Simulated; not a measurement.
# AlO2Cu, PBE: a self-consistent calculation at fixed positions

Program: an electronic-structure code (development build), plane waves with its own PAW datasets. The cell matches entry 1537362 of the Crystallography Open Database, at 0.965 times its volume per atom.

## Input

Lengths are in Å, energies in eV and positions fractional. Keys for the starting density, mixing and convergence are left out.

```yaml
crystal:
  lattice:
    - [5.8257918, 0.0, 0.0]
    - [5.13908746, 2.74402105, 0.0]
    - [5.13908746, 1.28608109, 2.4239681]
  atoms:
    - { symbol: Al, position: [0.5, 0.5, 0.5] }
    - { symbol: O, position: [0.12, 0.12, 0.12] }
    - { symbol: O, position: [0.88, 0.88, 0.88] }
    - { symbol: Cu, position: [0.0, 0.0, 0.0], spin: 1, spin_axis: [1.0, 0.0, 0.0] }
kpoints:
  mp_grid: { grid: [7, 7, 7], shift: [0.5, 0.5, 0.5] }
magnetization:
  noncollinear: true
  spin_orbit: false
  spin_spiral: { q: [0.0, 0.0, 0.5] }
scf:
  occupations: { method: fermi_dirac }
hamiltonian:
  pseudopotentials: { kind: paw }
  xc: pbe
basis:
  ecutwfc: 420
```

## Result

- Free energy: -8299.6712 eV per cell, -2074.9178 eV per atom (its zero depends on the PAW datasets)
- Energy extrapolated to zero smearing: -8299.6712 eV per cell
- Valence electrons: 34
- k-points at the start of the run: 100
- Spin: spinor wavefunctions, with every site's spin moment under 0.01 μB

Electrons near each atom are the smooth valence density's integral over a sphere (radii in Å: Al 1.40, O 0.95, Cu 1.40). The spheres may overlap, only waves up to 11 Å⁻¹ are summed, and the values aren't ionic charges.

| Atom | Electrons |
|---|---|
| Al 1 | 5.21 |
| O 2 | 5.94 |
| O 3 | 5.94 |
| Cu 4 | 18.43 |

Long-wave Fourier components of the smooth valence density, as its integral over the cell times exp(-iG·r), in electrons:

| h k l | d, Å | Re | Im |
|---|---|---|---|
| 1 1 1 | 5.592 | 8.44 | 0.00 |
| 2 2 2 | 2.796 | 12.9 | 0.00 |
| 0 0 1 | 2.424 | 18.5 | 0.00 |
| 0 1 0 | 2.424 | 18.5 | 0.00 |
| 1 0 0 | 2.424 | 18.5 | 0.00 |
| 1 1 0 | 2.352 | 13.3 | 0.00 |
| 0 1 1 | 2.352 | 13.3 | 0.00 |
| 1 0 1 | 2.352 | 13.3 | 0.00 |
| 1 2 1 | 2.115 | 5.28 | 0.00 |
| 2 1 1 | 2.115 | 5.28 | 0.00 |
| 1 1 2 | 2.115 | 5.28 | 0.00 |
| 2 2 1 | 1.978 | 6.47 | 0.00 |
| 2 1 2 | 1.978 | 6.47 | 0.00 |
| 1 2 2 | 1.978 | 6.47 | 0.00 |

This state isn't known to be the ground state.
